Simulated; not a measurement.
# AgSm, PBE: a self-consistent calculation at fixed positions

Program: an electronic-structure code (development build), plane waves with its own PAW datasets. The cell matches entry 1509544 of the Crystallography Open Database, at 0.984 times its volume per atom.

## Input

Lengths are in Å, energies in eV and positions fractional. Keys for the starting density, mixing and convergence are left out.

```yaml
crystal:
  lattice:
    - [3.653323, 0.0, 0.0]
    - [0.0, 3.653323, 0.0]
    - [0.0, 0.0, 3.653323]
  atoms:
    - { symbol: Ag, position: [0.0, 0.0, 0.0] }
    - { symbol: Sm, position: [0.5, 0.5, 0.5] }
kpoints:
  mp_grid: { grid: [5, 5, 5], shift: [0.0, 0.0, 0.0] }
magnetization:
  spin_polarized: false
scf:
  occupations: { method: fermi_dirac }
  lower_state_search: "off"
hamiltonian:
  pseudopotentials: { kind: paw }
  xc: pbe
basis:
  ecutwfc: 420
```

## Result

- Free energy: -15831.1429 eV per cell, -7915.5714 eV per atom (its zero depends on the PAW datasets)
- Energy extrapolated to zero smearing: -15830.7364 eV per cell
- Valence electrons: 35
- k-points at the start of the run: 10
- Spin: not polarised

Electrons near each atom are the smooth valence density's integral over a sphere (radii in Å: Ag 1.40, Sm 1.40). The spheres may overlap, only waves up to 11 Å⁻¹ are summed, and the values aren't ionic charges.

| Atom | Electrons |
|---|---|
| Ag 1 | 18.13 |
| Sm 2 | 13.70 |

Long-wave Fourier components of the smooth valence density, as its integral over the cell times exp(-iG·r), in electrons:

| h k l | d, Å | Re | Im |
|---|---|---|---|
| 0 0 1 | 3.653 | 4.09 | 0.00 |
| 0 1 0 | 3.653 | 4.09 | 0.00 |
| 1 0 0 | 3.653 | 4.09 | 0.00 |
| 0 1 1 | 2.583 | 18.5 | 0.00 |
| 0 1 -1 | 2.583 | 18.5 | 0.00 |
| 1 0 1 | 2.583 | 18.5 | 0.00 |
| 1 0 -1 | 2.583 | 18.5 | 0.00 |
| 1 1 0 | 2.583 | 18.5 | 0.00 |
| 1 -1 0 | 2.583 | 18.5 | 0.00 |
| 1 1 1 | 2.109 | 3.18 | 0.00 |
| 1 1 -1 | 2.109 | 3.18 | 0.00 |
| 1 -1 1 | 2.109 | 3.18 | 0.00 |
| 1 -1 -1 | 2.109 | 3.18 | 0.00 |
| 0 0 2 | 1.827 | 11.6 | 0.00 |

This state isn't known to be the ground state.
